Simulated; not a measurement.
# O2RbNa, a composed functional: a self-consistent calculation at fixed positions

Program: an electronic-structure code (development build), plane waves with its own PAW datasets. The cell is disordered. It was generated, and needn't be a real material.

## Input

Lengths are in Å, energies in eV and positions fractional. Keys for the starting density, mixing and convergence are left out.

```yaml
crystal:
  lattice:
    - [4.111885, 0.587876, -0.144117]
    - [0.106801, 4.333223, -0.353988]
    - [-0.081861, -0.559655, 4.180793]
  atoms:
    - { symbol: O, position: [0.329046, 0.195862, 0.442825] }
    - { symbol: O, position: [0.24341, 0.368711, 0.819236] }
    - { symbol: Rb, position: [0.778203, 0.34428, 0.161312] }
    - { symbol: Na, position: [0.36263, 0.830078, 0.74929] }
kpoints:
  mp_grid: { grid: [5, 4, 5], shift: [0.5, 0.5, 0.0] }
magnetization:
  spin_polarized: false
scf:
  occupations: { method: fermi_dirac, width: 0.1497 }
  lower_state_search: "off"
hamiltonian:
  pseudopotentials: { kind: paw }
  xc: { exchange: { pbe: 0.89, b88: 0.11 }, correlation: vwn5 }
basis:
  ecutwfc: 420
```

## Result

- Free energy: -5958.7270 eV per cell, -1489.6818 eV per atom (its zero depends on the PAW datasets)
- Energy extrapolated to zero smearing: -5958.7258 eV per cell
- Valence electrons: 30
- k-points at the start of the run: 50
- Spin: not polarised

Electrons near each atom are the smooth valence density's integral over a sphere (radii in Å: O 0.95, Rb 1.40, Na 1.40). The spheres may overlap, only waves up to 11 Å⁻¹ are summed, and the values aren't ionic charges.

| Atom | Electrons |
|---|---|
| O 1 | 5.55 |
| O 2 | 5.57 |
| Rb 3 | 7.60 |
| Na 4 | 8.43 |

Long-wave Fourier components of the smooth valence density, as its integral over the cell times exp(-iG·r), in electrons:

| h k l | d, Å | Re | Im |
|---|---|---|---|
| 0 1 0 | 4.196 | -1.56 | -7.33 |
| 0 0 1 | 4.119 | 0.32 | 5.36 |
| 1 0 0 | 4.094 | -6.08 | -9.88 |
| 0 1 -1 | 3.296 | 3.45 | -1.47 |
| 1 1 0 | 3.191 | -2.40 | -5.87 |
| 1 0 -1 | 2.960 | -8.63 | 7.84 |
| 1 0 1 | 2.850 | 13.2 | -0.19 |
| 1 1 -1 | 2.784 | 2.41 | 0.64 |
| 1 -1 0 | 2.725 | -4.06 | -0.35 |
| 0 1 1 | 2.678 | -10.5 | 2.36 |
| 1 -1 1 | 2.394 | -8.03 | 0.74 |
| 1 1 1 | 2.323 | 5.16 | -1.24 |
| 1 -1 -1 | 2.168 | 2.96 | 5.40 |
| 0 2 0 | 2.098 | -6.31 | 7.73 |

This state isn't known to be the ground state.
